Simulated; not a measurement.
# MnPbF6, r2SCAN: a self-consistent calculation at fixed positions

Program: an electronic-structure code (development build), plane waves with its own PAW datasets. The cell is a known structure type with other elements put in, then strained and with its atoms displaced. It was generated, and needn't be a real material.

## Input

Lengths are in Å, energies in eV and positions fractional. Keys for the starting density, mixing and convergence are left out.

```yaml
crystal:
  lattice:
    - [2.597053, 4.434718, -0.054521]
    - [-2.45946, 4.355279, -0.052849]
    - [-2.506807, 1.370332, 4.457155]
  atoms:
    - { symbol: Mn, position: [0.991714, 0.999677, 0.000131] }
    - { symbol: Pb, position: [0.495317, 0.969843, 0.525877] }
    - { symbol: F, position: [0.228032, 0.867845, 0.760055] }
    - { symbol: F, position: [0.890345, 0.477584, 0.780935] }
    - { symbol: F, position: [0.647965, 0.129892, 0.761057] }
    - { symbol: F, position: [0.797801, 0.097581, 0.253149] }
    - { symbol: F, position: [0.110447, 0.524047, 0.241602] }
    - { symbol: F, position: [0.383497, 0.880855, 0.245656] }
kpoints:
  mp_grid: { grid: [4, 5, 4], shift: [0.0, 0.0, 0.0] }
magnetization:
  spin_polarized: true
scf:
  occupations: { method: tetrahedron }
hamiltonian:
  pseudopotentials: { kind: paw }
  xc: r2scan
basis:
  ecutwfc: 500
```

## Result

- Free energy: -20683.2273 eV per cell, -2585.4034 eV per atom (its zero depends on the PAW datasets)
- Valence electrons: 71
- k-points at the start of the run: 42
- Spin: collinear
- Total spin moment of the cell: about 4.5 μB

Electrons near each atom are the smooth valence density's integral over a sphere (radii in Å: Mn 1.40, Pb 1.40, F 0.96). The spheres may overlap, only waves up to 11 Å⁻¹ are summed, and the values aren't ionic charges. The spin moments are the program's own, from other spheres that don't overlap.

| Atom | Electrons | Spin moment, μB |
|---|---|---|
| Mn 1 | 15.98 | 3.33 |
| Pb 2 | 12.62 | 0.03 |
| F 3 | 6.83 | 0.04 |
| F 4 | 6.84 | 0.05 |
| F 5 | 6.85 | 0.07 |
| F 6 | 6.80 | 0.04 |
| F 7 | 6.80 | 0.06 |
| F 8 | 6.85 | 0.05 |

Long-wave Fourier components of the smooth valence density, as its integral over the cell times exp(-iG·r), in electrons:

| h k l | d, Å | Re | Im |
|---|---|---|---|
| 0 0 1 | 4.473 | 4.79 | 1.40 |
| 1 1 0 | 4.205 | 4.76 | -1.10 |
| 1 0 0 | 4.201 | 6.26 | 0.95 |
| 0 1 1 | 4.101 | 3.78 | -1.29 |
| 1 0 -1 | 3.725 | 25.5 | 2.71 |
| 0 1 0 | 3.654 | 25.4 | 2.38 |
| 1 1 1 | 3.634 | 23.2 | 2.17 |
| 1 1 -1 | 2.698 | 11.7 | 0.93 |
| 1 0 1 | 2.661 | 12.6 | -0.26 |
| 0 1 2 | 2.635 | 11.5 | -2.09 |
| 2 1 0 | 2.569 | 3.54 | 4.52 |
| 1 -1 -1 | 2.527 | 0.62 | 1.36 |
| 1 2 1 | 2.500 | 0.79 | 3.72 |
| 1 0 -2 | 2.310 | 2.45 | -2.60 |

This state isn't known to be the ground state.
